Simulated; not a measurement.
# Ga4Mo4, PBE: a self-consistent calculation at fixed positions

Program: an electronic-structure code (development build), plane waves with its own PAW datasets. The cell is a known structure type with other elements put in, at an estimated volume. It was generated, and needn't be a real material.

## Input

Lengths are in Å, energies in eV and positions fractional. Keys for the starting density, mixing and convergence are left out.

```yaml
crystal:
  lattice:
    - [0.0, 3.815822, 0.0]
    - [3.815822, 0.0, 0.0]
    - [1.907911, 1.907911, -10.149199]
  atoms:
    - { symbol: Ga, position: [0.335, 0.335, 0.33] }
    - { symbol: Ga, position: [0.085, 0.585, 0.83] }
    - { symbol: Ga, position: [0.415, 0.915, 0.17] }
    - { symbol: Ga, position: [0.665, 0.665, 0.67] }
    - { symbol: Mo, position: [0.199, 0.199, 0.602] }
    - { symbol: Mo, position: [0.949, 0.449, 0.102] }
    - { symbol: Mo, position: [0.551, 0.051, 0.898] }
    - { symbol: Mo, position: [0.801, 0.801, 0.398] }
kpoints:
  mp_grid: { grid: [5, 5, 2], shift: [0.0, 0.0, 0.0] }
magnetization:
  spin_polarized: false
scf:
  occupations: { method: fermi_dirac }
  lower_state_search: "off"
hamiltonian:
  pseudopotentials: { kind: paw }
  xc: pbe
basis:
  ecutwfc: 420
```

## Result

- Free energy: -34953.1169 eV per cell, -4369.1396 eV per atom (its zero depends on the PAW datasets)
- Energy extrapolated to zero smearing: -34952.9887 eV per cell
- Valence electrons: 108
- k-points at the start of the run: 18
- Spin: not polarised

Electrons near each atom are the smooth valence density's integral over a sphere (radii in Å: Ga 1.40, Mo 1.40). The spheres may overlap, only waves up to 11 Å⁻¹ are summed, and the values aren't ionic charges.

| Atom | Electrons |
|---|---|
| Ga 1 | 12.28 |
| Ga 2 | 12.28 |
| Ga 3 | 12.28 |
| Ga 4 | 12.28 |
| Mo 5 | 12.29 |
| Mo 6 | 12.29 |
| Mo 7 | 12.29 |
| Mo 8 | 12.29 |

Long-wave Fourier components of the smooth valence density, as its integral over the cell times exp(-iG·r), in electrons:

| h k l | d, Å | Re | Im |
|---|---|---|---|
| 0 0 2 | 5.075 | -11.3 | 0.00 |
| 0 1 0 | 3.750 | -4.40 | 4.40 |
| 0 1 1 | 3.750 | -4.40 | -4.40 |
| 1 0 0 | 3.750 | -4.40 | -4.40 |
| 1 0 1 | 3.750 | -4.40 | 4.40 |
| 0 1 2 | 3.324 | 5.27 | -5.27 |
| 0 1 -1 | 3.324 | 5.27 | 5.27 |
| 1 0 2 | 3.324 | 5.27 | 5.27 |
| 1 0 -1 | 3.324 | 5.27 | -5.27 |
| 0 1 3 | 2.780 | 6.09 | 6.09 |
| 0 1 -2 | 2.780 | 6.09 | -6.09 |
| 1 0 3 | 2.780 | 6.09 | -6.09 |
| 1 0 -2 | 2.780 | 6.09 | 6.09 |
| 1 1 0 | 2.608 | -36.8 | 0.00 |

This state isn't known to be the ground state.
